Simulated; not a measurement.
# Zr2N2Br2, PBE with spin-orbit coupling: a self-consistent calculation at fixed positions

Program: an electronic-structure code (development build), plane waves with its own PAW datasets. The cell matches entry 1537487 of the Crystallography Open Database, at 0.991 times its volume per atom.

## Input

Lengths are in Å, energies in eV and positions fractional. Keys for the starting density, mixing and convergence are left out.

```yaml
crystal:
  lattice:
    - [4.10365, 0.0, 0.0]
    - [0.0, 3.570255, 0.0]
    - [0.0, 0.0, 8.674893]
  atoms:
    - { symbol: Zr, position: [0.0, 0.5, 0.095] }
    - { symbol: Zr, position: [0.5, 0.0, 0.905] }
    - { symbol: "N", position: [0.0, 0.0, 0.965] }
    - { symbol: "N", position: [0.5, 0.5, 0.035] }
    - { symbol: Br, position: [0.0, 0.0, 0.35] }
    - { symbol: Br, position: [0.5, 0.5, 0.65] }
kpoints:
  mp_grid: { grid: [5, 5, 2], shift: [0.5, 0.5, 0.5] }
magnetization:
  noncollinear: true
  spin_orbit: true
scf:
  occupations: { method: fermi_dirac, width: 0.0252 }
hamiltonian:
  pseudopotentials: { kind: paw_fr }
  xc: pbe
basis:
  ecutwfc: 420
```

## Result

- Free energy: -14714.0786 eV per cell, -2452.3464 eV per atom (its zero depends on the PAW datasets)
- Energy extrapolated to zero smearing: -14714.0786 eV per cell
- Valence electrons: 48
- k-points at the start of the run: 9
- Spin: spinor wavefunctions, with every site's spin moment under 0.01 μB

Electrons near each atom are the smooth valence density's integral over a sphere (radii in Å: Zr 1.40, N 1.02, Br 1.40). The spheres may overlap, only waves up to 11 Å⁻¹ are summed, and the values aren't ionic charges.

| Atom | Electrons |
|---|---|
| Zr 1 | 10.37 |
| Zr 2 | 10.37 |
| N 3 | 5.09 |
| N 4 | 5.09 |
| Br 5 | 6.08 |
| Br 6 | 6.08 |

Long-wave Fourier components of the smooth valence density, as its integral over the cell times exp(-iG·r), in electrons:

| h k l | d, Å | Re | Im |
|---|---|---|---|
| 0 0 1 | 8.675 | 19.7 | 0.00 |
| 0 0 2 | 4.337 | 10.9 | 0.00 |
| 1 0 1 | 3.709 | 0.00 | -12.7 |
| 1 0 -1 | 3.709 | 0.00 | 12.7 |
| 0 1 1 | 3.302 | 0.00 | 3.35 |
| 0 1 -1 | 3.302 | 0.00 | -3.35 |
| 1 0 2 | 2.981 | 0.00 | -2.60 |
| 1 0 -2 | 2.981 | 0.00 | 2.60 |
| 0 0 3 | 2.892 | 8.30 | 0.00 |
| 0 1 2 | 2.756 | 0.00 | 17.2 |
| 0 1 -2 | 2.756 | 0.00 | -17.2 |
| 1 1 0 | 2.693 | 0.65 | 0.00 |
| 1 -1 0 | 2.693 | 0.65 | 0.00 |
| 1 1 1 | 2.572 | -4.39 | 0.00 |

This state isn't known to be the ground state.
